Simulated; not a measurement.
# Ti2Na2S4, PBE: a self-consistent calculation at fixed positions

Program: an electronic-structure code (development build), plane waves with its own PAW datasets. The cell is strained, with displaced atoms. It was generated, and needn't be a real material.

## Input

Lengths are in Å, energies in eV and positions fractional. Keys for the starting density, mixing and convergence are left out.

```yaml
crystal:
  lattice:
    - [5.107406, 2.945684, -0.023455]
    - [-1.71298, 2.963891, 0.022866]
    - [-1.753524, 1.016764, 6.778034]
  atoms:
    - { symbol: Ti, position: [0.989635, 0.966383, 0.022183] }
    - { symbol: Ti, position: [0.495875, 0.531474, 0.979282] }
    - { symbol: Na, position: [0.256791, 0.262834, 0.480938] }
    - { symbol: Na, position: [0.73679, 0.734417, 0.481729] }
    - { symbol: S, position: [0.135463, 0.591128, 0.806718] }
    - { symbol: S, position: [0.623336, 0.09257, 0.832777] }
    - { symbol: S, position: [0.343297, 0.912476, 0.232352] }
    - { symbol: S, position: [0.853298, 0.444681, 0.159557] }
kpoints:
  mp_grid: { grid: [3, 5, 3], shift: [0.0, 0.0, 0.0] }
magnetization:
  spin_polarized: false
scf:
  occupations: { method: fermi_dirac }
  lower_state_search: "off"
hamiltonian:
  pseudopotentials: { kind: paw }
  xc: pbe
basis:
  ecutwfc: 420
```

## Result

- Free energy: -11588.1358 eV per cell, -1448.5170 eV per atom (its zero depends on the PAW datasets)
- Energy extrapolated to zero smearing: -11588.0474 eV per cell
- Valence electrons: 66
- k-points at the start of the run: 23
- Spin: not polarised

Electrons near each atom are the smooth valence density's integral over a sphere (radii in Å: Ti 1.40, Na 1.40, S 1.32). The spheres may overlap, only waves up to 11 Å⁻¹ are summed, and the values aren't ionic charges.

| Atom | Electrons |
|---|---|
| Ti 1 | 11.69 |
| Ti 2 | 11.63 |
| Na 3 | 8.43 |
| Na 4 | 8.29 |
| S 5 | 5.52 |
| S 6 | 5.77 |
| S 7 | 5.50 |
| S 8 | 5.88 |

Long-wave Fourier components of the smooth valence density, as its integral over the cell times exp(-iG·r), in electrons:

| h k l | d, Å | Re | Im |
|---|---|---|---|
| 0 0 1 | 6.762 | 12.5 | -2.21 |
| 1 0 0 | 5.828 | -1.06 | -0.15 |
| 1 0 -1 | 4.788 | 1.77 | 4.55 |
| 1 0 1 | 4.117 | 1.30 | -0.01 |
| 0 0 2 | 3.381 | 20.1 | 4.40 |
| 0 1 1 | 3.329 | 0.92 | 0.21 |
| 0 1 0 | 3.308 | -1.55 | 3.82 |
| 1 0 -2 | 3.138 | -1.99 | 8.39 |
| 1 -1 -1 | 2.937 | 1.09 | 1.99 |
| 1 1 0 | 2.925 | -0.85 | 0.39 |
| 2 0 0 | 2.914 | -0.73 | 0.53 |
| 1 1 1 | 2.847 | 17.2 | 3.01 |
| 2 0 -1 | 2.837 | 17.5 | -1.48 |
| 1 -1 0 | 2.831 | 17.8 | -0.55 |

This state isn't known to be the ground state.
